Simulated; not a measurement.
# Ta4O4, BLYP: a self-consistent calculation at fixed positions

Program: an electronic-structure code (development build), plane waves with its own PAW datasets. The cell is strained, with displaced atoms. It was generated, and needn't be a real material.

## Input

Lengths are in Å, energies in eV and positions fractional. Keys for the starting density, mixing and convergence are left out.

```yaml
crystal:
  lattice:
    - [-2.194423, -0.000911, 2.192531]
    - [2.197909, -4.398546, 2.197839]
    - [2.194098, 4.392914, 2.190386]
  atoms:
    - { symbol: Ta, position: [0.001792, 0.012901, 0.022527] }
    - { symbol: Ta, position: [0.021381, 0.482573, 0.531266] }
    - { symbol: Ta, position: [0.491054, 0.026361, 0.526887] }
    - { symbol: Ta, position: [0.484645, 0.48675, 0.955015] }
    - { symbol: O, position: [0.939681, 0.238154, 0.743401] }
    - { symbol: O, position: [0.005237, 0.750023, 0.212567] }
    - { symbol: O, position: [0.489354, 0.24771, 0.247446] }
    - { symbol: O, position: [0.519052, 0.746375, 0.740346] }
kpoints:
  mp_grid: { grid: [6, 4, 4], shift: [0.5, 0.5, 0.5] }
magnetization:
  spin_polarized: false
scf:
  occupations: { method: cold, width: 0.053 }
  lower_state_search: "off"
hamiltonian:
  pseudopotentials: { kind: paw }
  xc: blyp
basis:
  ecutwfc: 420
```

## Result

- Free energy: -42097.2777 eV per cell, -5262.1597 eV per atom (its zero depends on the PAW datasets)
- Energy extrapolated to zero smearing: -42097.2775 eV per cell
- Valence electrons: 76
- k-points at the start of the run: 48
- Spin: not polarised

Electrons near each atom are the smooth valence density's integral over a sphere (radii in Å: Ta 1.40, O 0.95). The spheres may overlap, only waves up to 11 Å⁻¹ are summed, and the values aren't ionic charges.

| Atom | Electrons |
|---|---|
| Ta 1 | 11.76 |
| Ta 2 | 11.80 |
| Ta 3 | 11.84 |
| Ta 4 | 11.83 |
| O 5 | 6.06 |
| O 6 | 5.81 |
| O 7 | 5.87 |
| O 8 | 5.88 |

Long-wave Fourier components of the smooth valence density, as its integral over the cell times exp(-iG·r), in electrons:

| h k l | d, Å | Re | Im |
|---|---|---|---|
| 0 1 0 | 5.076 | 0.26 | -4.43 |
| 0 0 1 | 5.067 | 0.60 | 5.22 |
| 0 1 -1 | 4.396 | -0.16 | 6.08 |
| 0 1 1 | 3.104 | 0.55 | -1.33 |
| 1 0 0 | 3.102 | -0.29 | -0.39 |
| 0 2 -1 | 2.652 | -0.68 | -2.20 |
| 0 1 -2 | 2.648 | -0.87 | 2.45 |
| 1 -1 0 | 2.647 | -0.22 | 0.28 |
| 1 0 -1 | 2.647 | 3.18 | 2.85 |
| 1 1 0 | 2.646 | 1.06 | 1.78 |
| 1 0 1 | 2.644 | -0.72 | -2.15 |
| 0 2 0 | 2.538 | 5.18 | -1.45 |
| 1 1 -1 | 2.535 | 6.15 | 0.80 |
| 1 -1 1 | 2.534 | 5.22 | -2.93 |

This state isn't known to be the ground state.
